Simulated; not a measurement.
# Li8Rb8S8, a composed functional: a self-consistent calculation at fixed positions

Program: an electronic-structure code (development build), plane waves with its own PAW datasets. The cell is a slab in vacuum. It was generated, and needn't be a real material.

## Input

Lengths are in Å, energies in eV and positions fractional. Keys for the starting density, mixing and convergence are left out.

```yaml
crystal:
  lattice:
    - [4.486794, 0.0, 0.0]
    - [-0.118713, 11.662298, 0.0]
    - [0.0, 0.0, 18.472481]
  atoms:
    - { symbol: Li, position: [0.270714, 0.075818, 0.033745] }
    - { symbol: Li, position: [0.225241, 0.384135, 0.185461] }
    - { symbol: Li, position: [0.26357, 0.689588, 0.342377] }
    - { symbol: Li, position: [0.215697, 0.000716, 0.495591] }
    - { symbol: Li, position: [0.778013, 0.23234, 0.121144] }
    - { symbol: Li, position: [0.787437, 0.522336, 0.267763] }
    - { symbol: Li, position: [0.769535, 0.849679, 0.415015] }
    - { symbol: Li, position: [0.79515, 0.153901, 0.573972] }
    - { symbol: Rb, position: [0.24691, 0.806861, 0.051167] }
    - { symbol: Rb, position: [0.296096, 0.067252, 0.220939] }
    - { symbol: Rb, position: [0.250485, 0.403684, 0.373576] }
    - { symbol: Rb, position: [0.228719, 0.732262, 0.525311] }
    - { symbol: Rb, position: [0.781717, 0.54023, 0.077259] }
    - { symbol: Rb, position: [0.767832, 0.834099, 0.234902] }
    - { symbol: Rb, position: [0.754649, 0.115712, 0.383435] }
    - { symbol: Rb, position: [0.728197, 0.440464, 0.5363] }
    - { symbol: S, position: [0.220285, 0.310242, 0.056128] }
    - { symbol: S, position: [0.227959, 0.614155, 0.203602] }
    - { symbol: S, position: [0.188993, 0.935376, 0.361623] }
    - { symbol: S, position: [0.24757, 0.2388, 0.500455] }
    - { symbol: S, position: [0.717381, 0.002969, 0.091938] }
    - { symbol: S, position: [0.743942, 0.288144, 0.25887] }
    - { symbol: S, position: [0.704509, 0.59806, 0.405187] }
    - { symbol: S, position: [0.79832, 0.917018, 0.562285] }
kpoints:
  mp_grid: { grid: [4, 2, 1], shift: [0.5, 0.0, 0.0] }
magnetization:
  spin_polarized: false
scf:
  occupations: { method: methfessel_paxton, width: 0.2296 }
  lower_state_search: "off"
hamiltonian:
  pseudopotentials: { kind: paw }
  xc: { exchange: { rpbe: 0.4, pbe: 0.6 }, correlation: pbe }
basis:
  ecutwfc: 420
```

## Result

- Free energy: -35050.8261 eV per cell, -1460.4511 eV per atom (its zero depends on the PAW datasets)
- Energy extrapolated to zero smearing: -35050.8301 eV per cell
- Valence electrons: 144
- k-points at the start of the run: 4
- Spin: not polarised

Electrons near each atom are the smooth valence density's integral over a sphere (radii in Å: Li 1.40, Rb 1.40, S 1.32). The spheres may overlap, only waves up to 11 Å⁻¹ are summed, and the values aren't ionic charges.

| Atom | Electrons |
|---|---|
| Li 1 | 2.49 |
| Li 2 | 2.56 |
| Li 3 | 2.52 |
| Li 4 | 2.62 |
| Li 5 | 2.59 |
| Li 6 | 2.55 |
| Li 7 | 2.63 |
| Li 8 | 2.38 |
| Rb 9 | 7.47 |
| Rb 10 | 7.50 |
| Rb 11 | 7.52 |
| Rb 12 | 7.49 |
| Rb 13 | 7.47 |
| Rb 14 | 7.49 |
| Rb 15 | 7.53 |
| Rb 16 | 7.48 |
| S 17 | 5.21 |
| S 18 | 5.26 |
| S 19 | 5.35 |
| S 20 | 5.26 |
| S 21 | 5.28 |
| S 22 | 5.27 |
| S 23 | 5.29 |
| S 24 | 5.23 |

Long-wave Fourier components of the smooth valence density, as its integral over the cell times exp(-iG·r), in electrons:

| h k l | d, Å | Re | Im |
|---|---|---|---|
| 0 0 1 | 18.473 | -23.5 | -66.4 |
| 0 1 0 | 11.662 | 4.42 | 0.68 |
| 0 1 1 | 9.861 | -1.15 | -0.58 |
| 0 1 -1 | 9.861 | 0.95 | 2.17 |
| 0 0 2 | 9.236 | 21.0 | -12.9 |
| 0 1 2 | 7.241 | 0.95 | -0.18 |
| 0 1 -2 | 7.241 | -3.82 | 2.50 |
| 0 0 3 | 6.157 | -8.17 | -8.08 |
| 0 2 0 | 5.831 | 4.46 | 6.14 |
| 0 2 1 | 5.561 | -1.45 | -6.51 |
| 0 2 -1 | 5.561 | 1.61 | 2.57 |
| 0 1 3 | 5.445 | 0.11 | 2.53 |
| 0 1 -3 | 5.445 | 3.91 | -3.25 |
| 0 2 2 | 4.931 | -0.03 | 5.40 |

This state isn't known to be the ground state.
